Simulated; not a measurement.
# LuBi2O4Br, PBE: a self-consistent calculation at fixed positions

Program: an electronic-structure code (development build), plane waves with its own PAW datasets. The cell is strained, with displaced atoms. It was generated, and needn't be a real material.

## Input

Lengths are in Å, energies in eV and positions fractional. Keys for the starting density, mixing and convergence are left out.

```yaml
crystal:
  lattice:
    - [3.929615, -0.004833, -0.005166]
    - [-0.004833, 3.945517, 0.008928]
    - [-0.012267, 0.0212, 9.337468]
  atoms:
    - { symbol: Lu, position: [0.028845, 0.994491, 0.996237] }
    - { symbol: Bi, position: [0.444372, 0.49426, 0.71825] }
    - { symbol: Bi, position: [0.523684, 0.525233, 0.293663] }
    - { symbol: O, position: [0.509031, 0.996787, 0.895467] }
    - { symbol: O, position: [0.953883, 0.547109, 0.84435] }
    - { symbol: O, position: [0.536033, 0.01845, 0.117732] }
    - { symbol: O, position: [0.991724, 0.486941, 0.136128] }
    - { symbol: Br, position: [0.000763, 0.977879, 0.484627] }
kpoints:
  mp_grid: { grid: [5, 5, 2], shift: [0.5, 0.5, 0.5] }
magnetization:
  spin_polarized: false
scf:
  occupations: { method: fermi_dirac }
  lower_state_search: "off"
hamiltonian:
  pseudopotentials: { kind: paw }
  xc: pbe
basis:
  ecutwfc: 420
```

## Result

- Free energy: -44580.8695 eV per cell, -5572.6087 eV per atom (its zero depends on the PAW datasets)
- Energy extrapolated to zero smearing: -44580.8674 eV per cell
- Valence electrons: 86
- k-points at the start of the run: 25
- Spin: not polarised

Electrons near each atom are the smooth valence density's integral over a sphere (radii in Å: Lu 1.40, Bi 1.40, O 0.95, Br 1.40). The spheres may overlap, only waves up to 11 Å⁻¹ are summed, and the values aren't ionic charges.

| Atom | Electrons |
|---|---|
| Lu 1 | 23.08 |
| Bi 2 | 12.57 |
| Bi 3 | 12.51 |
| O 4 | 5.61 |
| O 5 | 5.61 |
| O 6 | 5.57 |
| O 7 | 5.57 |
| Br 8 | 6.06 |

Long-wave Fourier components of the smooth valence density, as its integral over the cell times exp(-iG·r), in electrons:

| h k l | d, Å | Re | Im |
|---|---|---|---|
| 0 0 1 | 9.337 | 27.1 | 0.21 |
| 0 0 2 | 4.669 | 5.17 | 2.81 |
| 0 1 0 | 3.946 | 4.38 | 3.06 |
| 1 0 0 | 3.930 | 4.41 | -2.28 |
| 0 1 1 | 3.640 | 21.0 | -0.69 |
| 0 1 -1 | 3.628 | 21.4 | 0.66 |
| 1 0 -1 | 3.625 | 13.4 | -1.91 |
| 1 0 1 | 3.619 | 21.6 | -0.31 |
| 0 0 3 | 3.112 | 12.1 | -1.83 |
| 0 1 2 | 3.020 | 34.7 | 0.49 |
| 1 0 -2 | 3.010 | 31.1 | -1.74 |
| 0 1 -2 | 3.007 | 40.6 | -1.02 |
| 1 0 2 | 3.002 | 27.6 | -2.27 |
| 1 -1 0 | 2.788 | 16.3 | -3.05 |

This state isn't known to be the ground state.
